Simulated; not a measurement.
# Ir4Dy4Bi4, PBE: a self-consistent calculation at fixed positions

Program: an electronic-structure code (development build), plane waves with its own PAW datasets. The cell is a known structure type with other elements put in, then strained and with its atoms displaced. It was generated, and needn't be a real material.

## Input

Lengths are in Å, energies in eV and positions fractional. Keys for the starting density, mixing and convergence are left out.

```yaml
crystal:
  lattice:
    - [7.489876, 0.196132, -0.04251]
    - [0.120639, 4.751168, -0.046411]
    - [-0.046387, -0.082336, 7.687843]
  atoms:
    - { symbol: Ir, position: [0.163574, 0.245869, 0.073753] }
    - { symbol: Ir, position: [0.314451, 0.776229, 0.579457] }
    - { symbol: Ir, position: [0.669428, 0.248594, 0.421968] }
    - { symbol: Ir, position: [0.81543, 0.721425, 0.900567] }
    - { symbol: Dy, position: [0.990626, 0.298707, 0.693329] }
    - { symbol: Dy, position: [0.481148, 0.738762, 0.1851] }
    - { symbol: Dy, position: [0.50249, 0.199295, 0.808348] }
    - { symbol: Dy, position: [0.99151, 0.699606, 0.307246] }
    - { symbol: Bi, position: [0.263567, 0.285491, 0.376775] }
    - { symbol: Bi, position: [0.258909, 0.722553, 0.87429] }
    - { symbol: Bi, position: [0.785285, 0.232656, 0.134207] }
    - { symbol: Bi, position: [0.769021, 0.738778, 0.60154] }
kpoints:
  mp_grid: { grid: [3, 4, 3], shift: [0.5, 0.0, 0.5] }
magnetization:
  spin_polarized: false
scf:
  occupations: { method: fermi_dirac }
  lower_state_search: "off"
hamiltonian:
  pseudopotentials: { kind: paw }
  xc: pbe
basis:
  ecutwfc: 420
```

## Result

- Free energy: -139734.6222 eV per cell, -11644.5518 eV per atom (its zero depends on the PAW datasets)
- Energy extrapolated to zero smearing: -139733.0807 eV per cell
- Valence electrons: 208
- k-points at the start of the run: 19
- Spin: not polarised

Electrons near each atom are the smooth valence density's integral over a sphere (radii in Å: Ir 1.40, Dy 1.40, Bi 1.40). The spheres may overlap, only waves up to 11 Å⁻¹ are summed, and the values aren't ionic charges.

| Atom | Electrons |
|---|---|
| Ir 1 | 16.01 |
| Ir 2 | 16.09 |
| Ir 3 | 16.05 |
| Ir 4 | 16.09 |
| Dy 5 | 18.03 |
| Dy 6 | 17.92 |
| Dy 7 | 17.92 |
| Dy 8 | 18.05 |
| Bi 9 | 13.17 |
| Bi 10 | 13.26 |
| Bi 11 | 13.17 |
| Bi 12 | 13.33 |

Long-wave Fourier components of the smooth valence density, as its integral over the cell times exp(-iG·r), in electrons:

| h k l | d, Å | Re | Im |
|---|---|---|---|
| 0 0 1 | 7.686 | -1.87 | 0.73 |
| 1 0 0 | 7.482 | 3.32 | 0.07 |
| 1 0 -1 | 5.391 | 0.02 | -2.24 |
| 1 0 1 | 5.332 | -2.69 | -3.49 |
| 0 1 0 | 4.746 | -9.78 | 0.52 |
| 1 1 0 | 4.104 | -11.9 | -1.88 |
| 0 1 -1 | 4.075 | 1.46 | -5.06 |
| 0 1 1 | 4.002 | 4.27 | 3.15 |
| 1 -1 0 | 3.917 | -16.2 | 1.58 |
| 0 0 2 | 3.843 | -16.8 | 1.43 |
| 2 0 0 | 3.741 | -8.28 | 12.1 |
| 1 1 -1 | 3.656 | -7.80 | 0.99 |
| 1 1 1 | 3.586 | -4.93 | -12.8 |
| 1 -1 1 | 3.506 | 16.0 | 2.02 |

This state isn't known to be the ground state.
